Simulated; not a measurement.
# Cl4Bi2Ag2S2, PBE: a self-consistent calculation at fixed positions

Program: an electronic-structure code (development build), plane waves with its own PAW datasets. The cell is strained, with displaced atoms. It was generated, and needn't be a real material.

## Input

Lengths are in Å, energies in eV and positions fractional. Keys for the starting density, mixing and convergence are left out.

```yaml
crystal:
  lattice:
    - [4.049182, -0.053563, -0.056266]
    - [2.117068, -7.002444, -0.06978]
    - [0.125028, -0.053602, -8.878369]
  atoms:
    - { symbol: Cl, position: [0.38004, 0.331453, 0.40201] }
    - { symbol: Cl, position: [0.677716, 0.648818, 0.956881] }
    - { symbol: Cl, position: [0.69215, 0.705127, 0.562488] }
    - { symbol: Cl, position: [0.398914, 0.295707, 0.058781] }
    - { symbol: Bi, position: [0.357467, 0.401517, 0.782056] }
    - { symbol: Bi, position: [0.66288, 0.586209, 0.264283] }
    - { symbol: Ag, position: [0.955177, 0.029483, 0.513006] }
    - { symbol: Ag, position: [0.040717, 0.994747, 0.018143] }
    - { symbol: S, position: [0.973042, 0.142248, 0.752637] }
    - { symbol: S, position: [0.184444, 0.81513, 0.241566] }
kpoints:
  mp_grid: { grid: [5, 3, 2], shift: [0.5, 0.5, 0.0] }
magnetization:
  spin_polarized: false
scf:
  occupations: { method: fermi_dirac }
  lower_state_search: "off"
hamiltonian:
  pseudopotentials: { kind: paw }
  xc: pbe
basis:
  ecutwfc: 420
```

## Result

- Free energy: -46100.4712 eV per cell, -4610.0471 eV per atom (its zero depends on the PAW datasets)
- Energy extrapolated to zero smearing: -46100.4711 eV per cell
- Valence electrons: 108
- k-points at the start of the run: 16
- Spin: not polarised

Electrons near each atom are the smooth valence density's integral over a sphere (radii in Å: Cl 1.28, Bi 1.40, Ag 1.40, S 1.32). The spheres may overlap, only waves up to 11 Å⁻¹ are summed, and the values aren't ionic charges.

| Atom | Electrons |
|---|---|
| Cl 1 | 6.20 |
| Cl 2 | 6.20 |
| Cl 3 | 6.16 |
| Cl 4 | 6.21 |
| Bi 5 | 12.57 |
| Bi 6 | 12.89 |
| Ag 7 | 17.95 |
| Ag 8 | 18.00 |
| S 9 | 5.37 |
| S 10 | 5.67 |

Long-wave Fourier components of the smooth valence density, as its integral over the cell times exp(-iG·r), in electrons:

| h k l | d, Å | Re | Im |
|---|---|---|---|
| 0 0 1 | 8.875 | 2.79 | -2.69 |
| 0 1 0 | 6.973 | 8.12 | -3.07 |
| 0 1 1 | 5.514 | 11.3 | 2.06 |
| 0 1 -1 | 5.453 | -14.5 | -1.76 |
| 0 0 2 | 4.438 | 15.5 | 0.12 |
| 1 1 0 | 3.914 | 27.5 | -2.44 |
| 1 0 0 | 3.860 | 11.4 | 0.91 |
| 0 1 2 | 3.764 | 38.2 | -12.7 |
| 0 1 -2 | 3.725 | 31.1 | 11.1 |
| 1 1 1 | 3.622 | -9.74 | -4.35 |
| 1 0 1 | 3.570 | 3.52 | -7.05 |
| 1 1 -1 | 3.542 | 11.1 | -1.26 |
| 1 0 -1 | 3.510 | -6.66 | -12.2 |
| 0 2 0 | 3.487 | 20.4 | -4.74 |

This state isn't known to be the ground state.
